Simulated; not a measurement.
# Rh8Bi8, PBE: a self-consistent calculation at fixed positions

Program: an electronic-structure code (development build), plane waves with its own PAW datasets. The cell is strained, with displaced atoms. It was generated, and needn't be a real material.

## Input

Lengths are in Å, energies in eV and positions fractional. Keys for the starting density, mixing and convergence are left out.

```yaml
crystal:
  lattice:
    - [4.024834, -0.084697, -5.483258]
    - [-4.144983, 6.998587, 0.019194]
    - [4.072192, -0.026697, 5.517496]
  atoms:
    - { symbol: Rh, position: [0.009824, 0.002421, 0.009115] }
    - { symbol: Rh, position: [0.022003, 0.496678, 0.997077] }
    - { symbol: Rh, position: [0.492079, 0.982509, 0.484041] }
    - { symbol: Rh, position: [0.483656, 0.505656, 0.497663] }
    - { symbol: Rh, position: [0.236914, 0.999731, 0.725944] }
    - { symbol: Rh, position: [0.229554, 0.507065, 0.743376] }
    - { symbol: Rh, position: [0.742671, 0.990057, 0.240933] }
    - { symbol: Rh, position: [0.751063, 0.518977, 0.267597] }
    - { symbol: Bi, position: [0.029843, 0.333489, 0.277594] }
    - { symbol: Bi, position: [0.026645, 0.839169, 0.288228] }
    - { symbol: Bi, position: [0.565441, 0.345942, 0.811671] }
    - { symbol: Bi, position: [0.519429, 0.826486, 0.785809] }
    - { symbol: Bi, position: [0.479002, 0.173047, 0.212989] }
    - { symbol: Bi, position: [0.40319, 0.641697, 0.194207] }
    - { symbol: Bi, position: [0.961324, 0.157201, 0.722994] }
    - { symbol: Bi, position: [0.9731, 0.658608, 0.687471] }
kpoints:
  mp_grid: { grid: [3, 3, 3], shift: [0.0, 0.0, 0.5] }
magnetization:
  spin_polarized: false
scf:
  occupations: { method: fermi_dirac }
  lower_state_search: "off"
hamiltonian:
  pseudopotentials: { kind: paw }
  xc: pbe
basis:
  ecutwfc: 420
```

## Result

- Free energy: -150393.4222 eV per cell, -9399.5889 eV per atom (its zero depends on the PAW datasets)
- Energy extrapolated to zero smearing: -150393.2890 eV per cell
- Valence electrons: 256
- k-points at the start of the run: 14
- Spin: not polarised

Electrons near each atom are the smooth valence density's integral over a sphere (radii in Å: Rh 1.40, Bi 1.40). The spheres may overlap, only waves up to 11 Å⁻¹ are summed, and the values aren't ionic charges.

| Atom | Electrons |
|---|---|
| Rh 1 | 16.49 |
| Rh 2 | 16.94 |
| Rh 3 | 16.49 |
| Rh 4 | 16.52 |
| Rh 5 | 16.60 |
| Rh 6 | 16.72 |
| Rh 7 | 16.52 |
| Rh 8 | 16.63 |
| Bi 9 | 13.07 |
| Bi 10 | 13.13 |
| Bi 11 | 12.98 |
| Bi 12 | 13.07 |
| Bi 13 | 13.01 |
| Bi 14 | 13.34 |
| Bi 15 | 13.08 |
| Bi 16 | 13.17 |

Long-wave Fourier components of the smooth valence density, as its integral over the cell times exp(-iG·r), in electrons:

| h k l | d, Å | Re | Im |
|---|---|---|---|
| 0 1 0 | 6.941 | -2.96 | 4.47 |
| 0 1 -1 | 5.958 | -0.31 | -4.72 |
| 1 -1 0 | 5.947 | -4.83 | 5.28 |
| 0 0 1 | 5.885 | -1.03 | -3.09 |
| 1 0 0 | 5.818 | 4.97 | -6.66 |
| 1 0 -1 | 5.500 | -1.66 | -2.75 |
| 1 -1 -1 | 4.333 | 0.04 | 7.49 |
| 1 1 -1 | 4.288 | -3.37 | 1.20 |
| 1 -1 1 | 4.047 | -0.18 | 2.13 |
| 1 -2 0 | 3.820 | 5.74 | -1.93 |
| 0 2 -1 | 3.808 | -4.05 | 1.74 |
| 0 1 1 | 3.750 | -0.83 | -6.62 |
| 1 1 0 | 3.718 | 4.28 | 2.18 |
| 1 -2 1 | 3.539 | 54.8 | 5.13 |

This state isn't known to be the ground state.
